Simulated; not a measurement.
# Ag2In, r2SCAN: a self-consistent calculation at fixed positions

Program: an electronic-structure code (development build), plane waves with its own PAW datasets. The cell is a crystal's, with a point defect. It was generated, and needn't be a real material.

## Input

Lengths are in Å, energies in eV and positions fractional. Keys for the starting density, mixing and convergence are left out.

```yaml
crystal:
  lattice:
    - [0.00416, 3.368566, 3.360773]
    - [3.360892, -0.014806, 3.379739]
    - [3.349716, 3.376356, -0.00363]
  atoms:
    - { symbol: Ag, position: [0.204089, 0.265524, 0.190779] }
    - { symbol: Ag, position: [0.748113, 0.766782, 0.711656] }
    - { symbol: In, position: [0.990033, 0.999459, 0.952626] }
kpoints:
  mp_grid: { grid: [5, 5, 5], shift: [0.5, 0.5, 0.0] }
magnetization:
  spin_polarized: false
scf:
  occupations: { method: fermi_dirac }
  lower_state_search: "off"
hamiltonian:
  pseudopotentials: { kind: paw }
  xc: r2scan
basis:
  ecutwfc: 500
```

## Result

- Free energy: -20819.0237 eV per cell, -6939.6746 eV per atom (its zero depends on the PAW datasets)
- Energy extrapolated to zero smearing: -20819.0079 eV per cell
- Valence electrons: 51
- k-points at the start of the run: 63
- Spin: not polarised

Electrons near each atom are the smooth valence density's integral over a sphere (radii in Å: Ag 1.40, In 1.40). The spheres may overlap, only waves up to 11 Å⁻¹ are summed, and the values aren't ionic charges.

| Atom | Electrons |
|---|---|
| Ag 1 | 17.97 |
| Ag 2 | 17.97 |
| In 3 | 11.43 |

Long-wave Fourier components of the smooth valence density, as the integral over the cell of the density times exp(-iG·r), in electrons:

| h k l | d, Å | Re | Im |
|---|---|---|---|
| 0 1 0 | 3.907 | 9.23 | 0.02 |
| 0 0 1 | 3.889 | 10.5 | 3.25 |
| 1 1 1 | 3.884 | 2.76 | 1.11 |
| 1 0 0 | 3.877 | 13.1 | 1.17 |
| 1 0 1 | 3.380 | -16.2 | -8.87 |
| 1 1 0 | 3.372 | -18.7 | -0.76 |
| 0 1 1 | 3.353 | -18.7 | -3.06 |
| 0 1 -1 | 2.395 | 24.8 | -9.97 |
| 1 2 1 | 2.383 | 25.1 | 7.20 |
| 1 -1 0 | 2.383 | 25.8 | 5.46 |
| 2 1 1 | 2.379 | 22.4 | 11.9 |
| 1 1 2 | 2.378 | 20.4 | 15.8 |
| 1 0 -1 | 2.372 | 26.1 | -4.58 |
| 1 -1 1 | 2.042 | 7.48 | 3.51 |

This state isn't known to be the ground state.
